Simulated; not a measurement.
# Pr4Au2P3O2, PBE: a self-consistent calculation at fixed positions

Program: an electronic-structure code (development build), plane waves with its own PAW datasets. The cell is a crystal's, with a point defect. It was generated, and needn't be a real material.

## Input

Lengths are in Å, energies in eV and positions fractional. Keys for the starting density, mixing and convergence are left out.

```yaml
crystal:
  lattice:
    - [0.029645, 4.319648, -0.013403]
    - [7.552522, -2.107108, -0.219295]
    - [-0.785213, 2.176481, -7.714106]
  atoms:
    - { symbol: Pr, position: [0.129023, 0.955461, 0.68795] }
    - { symbol: Pr, position: [0.880236, 0.047163, 0.308868] }
    - { symbol: Pr, position: [0.178289, 0.611276, 0.271317] }
    - { symbol: Pr, position: [0.823415, 0.378217, 0.724696] }
    - { symbol: Au, position: [0.421547, 0.695927, 0.871353] }
    - { symbol: Au, position: [0.582213, 0.307968, 0.122934] }
    - { symbol: P, position: [0.154186, 0.269313, 0.965055] }
    - { symbol: P, position: [0.857275, 0.736426, 0.023751] }
    - { symbol: P, position: [0.553755, 0.649746, 0.544041] }
    - { symbol: O, position: [0.272718, 0.922137, 0.368992] }
    - { symbol: O, position: [0.727358, 0.077254, 0.623072] }
kpoints:
  mp_grid: { grid: [5, 3, 3], shift: [0.0, 0.0, 0.5] }
magnetization:
  spin_polarized: false
scf:
  occupations: { method: fermi_dirac }
  lower_state_search: "off"
hamiltonian:
  pseudopotentials: { kind: paw }
  xc: pbe
basis:
  ecutwfc: 420
```

## Result

- Free energy: -57449.6547 eV per cell, -5222.6959 eV per atom (its zero depends on the PAW datasets)
- Energy extrapolated to zero smearing: -57448.7373 eV per cell
- Valence electrons: 117
- k-points at the start of the run: 23
- Spin: not polarised

Electrons near each atom are the smooth valence density's integral over a sphere (radii in Å: Pr 1.40, Au 1.40, P 1.39, O 0.95). The spheres may overlap, only waves up to 11 Å⁻¹ are summed, and the values aren't ionic charges.

| Atom | Electrons |
|---|---|
| Pr 1 | 10.36 |
| Pr 2 | 10.36 |
| Pr 3 | 10.36 |
| Pr 4 | 10.38 |
| Au 5 | 17.96 |
| Au 6 | 17.90 |
| P 7 | 4.56 |
| P 8 | 4.55 |
| P 9 | 4.40 |
| O 10 | 5.62 |
| O 11 | 5.64 |

Long-wave Fourier components of the smooth valence density, as its integral over the cell times exp(-iG·r), in electrons:

| h k l | d, Å | Re | Im |
|---|---|---|---|
| 0 0 1 | 7.728 | 9.50 | 1.56 |
| 0 1 0 | 7.550 | -0.55 | 3.00 |
| 0 1 -1 | 5.611 | -8.47 | -2.73 |
| 0 1 1 | 5.212 | -27.5 | -3.09 |
| 1 0 0 | 4.040 | -8.08 | 0.78 |
| 1 -1 1 | 4.022 | -6.57 | -1.65 |
| 1 0 1 | 4.010 | -16.1 | -2.02 |
| 1 -1 0 | 3.971 | -10.6 | 1.87 |
| 0 0 2 | 3.864 | -18.3 | -1.63 |
| 0 2 0 | 3.775 | -7.53 | -1.91 |
| 0 1 -2 | 3.547 | 25.1 | 0.33 |
| 0 2 -1 | 3.495 | -24.4 | 4.66 |
| 0 1 2 | 3.341 | -27.1 | 1.98 |
| 0 2 1 | 3.297 | -26.1 | 1.00 |

This state isn't known to be the ground state.
